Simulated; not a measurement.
# IrMn3N, r2SCAN: a self-consistent calculation at fixed positions

Program: an electronic-structure code (development build), plane waves with its own PAW datasets. The cell matches entry 1009040 of the Crystallography Open Database, at 0.987 times its volume per atom.

## Input

Lengths are in Å, energies in eV and positions fractional. Keys for the starting density, mixing and convergence are left out.

```yaml
crystal:
  lattice:
    - [3.89647893, 0.0, 0.0]
    - [0.0, 3.89647893, 0.0]
    - [0.0, 0.0, 3.89647893]
  atoms:
    - { symbol: Ir, position: [0.0, 0.0, 0.0] }
    - { symbol: Mn, position: [0.0, 0.5, 0.5] }
    - { symbol: Mn, position: [0.5, 0.0, 0.5] }
    - { symbol: Mn, position: [0.5, 0.5, 0.0] }
    - { symbol: "N", position: [0.5, 0.5, 0.5] }
kpoints:
  mp_grid: { grid: [5, 5, 5], shift: [0.5, 0.5, 0.5] }
magnetization:
  spin_polarized: false
scf:
  occupations: { method: methfessel_paxton, width: 0.2579 }
  lower_state_search: "off"
hamiltonian:
  pseudopotentials: { kind: paw }
  xc: r2scan
basis:
  ecutwfc: 500
```

## Result

- Free energy: -24044.1684 eV per cell, -4808.8337 eV per atom (its zero depends on the PAW datasets)
- Energy extrapolated to zero smearing: -24044.1705 eV per cell
- Valence electrons: 67
- k-points at the start of the run: 10
- Spin: not polarised

Electrons near each atom are the smooth valence density's integral over a sphere (radii in Å: Ir 1.40, Mn 1.40, N 1.02). The spheres may overlap, only waves up to 11 Å⁻¹ are summed, and the values aren't ionic charges.

| Atom | Electrons |
|---|---|
| Ir 1 | 15.90 |
| Mn 2 | 15.02 |
| Mn 3 | 15.02 |
| Mn 4 | 15.02 |
| N 5 | 5.19 |

Long-wave Fourier components of the smooth valence density, as its integral over the cell times exp(-iG·r), in electrons:

| h k l | d, Å | Re | Im |
|---|---|---|---|
| 0 0 1 | 3.897 | -3.48 | 0.00 |
| 0 1 0 | 3.897 | -3.48 | 0.00 |
| 1 0 0 | 3.897 | -3.48 | 0.00 |
| 0 1 1 | 2.755 | 2.31 | 0.00 |
| 0 1 -1 | 2.755 | 2.31 | 0.00 |
| 1 0 1 | 2.755 | 2.31 | 0.00 |
| 1 0 -1 | 2.755 | 2.31 | 0.00 |
| 1 1 0 | 2.755 | 2.31 | 0.00 |
| 1 -1 0 | 2.755 | 2.31 | 0.00 |
| 1 1 1 | 2.250 | 29.4 | 0.00 |
| 1 1 -1 | 2.250 | 29.4 | 0.00 |
| 1 -1 1 | 2.250 | 29.4 | 0.00 |
| 1 -1 -1 | 2.250 | 29.4 | 0.00 |
| 0 0 2 | 1.948 | 29.1 | 0.00 |

This state isn't known to be the ground state.
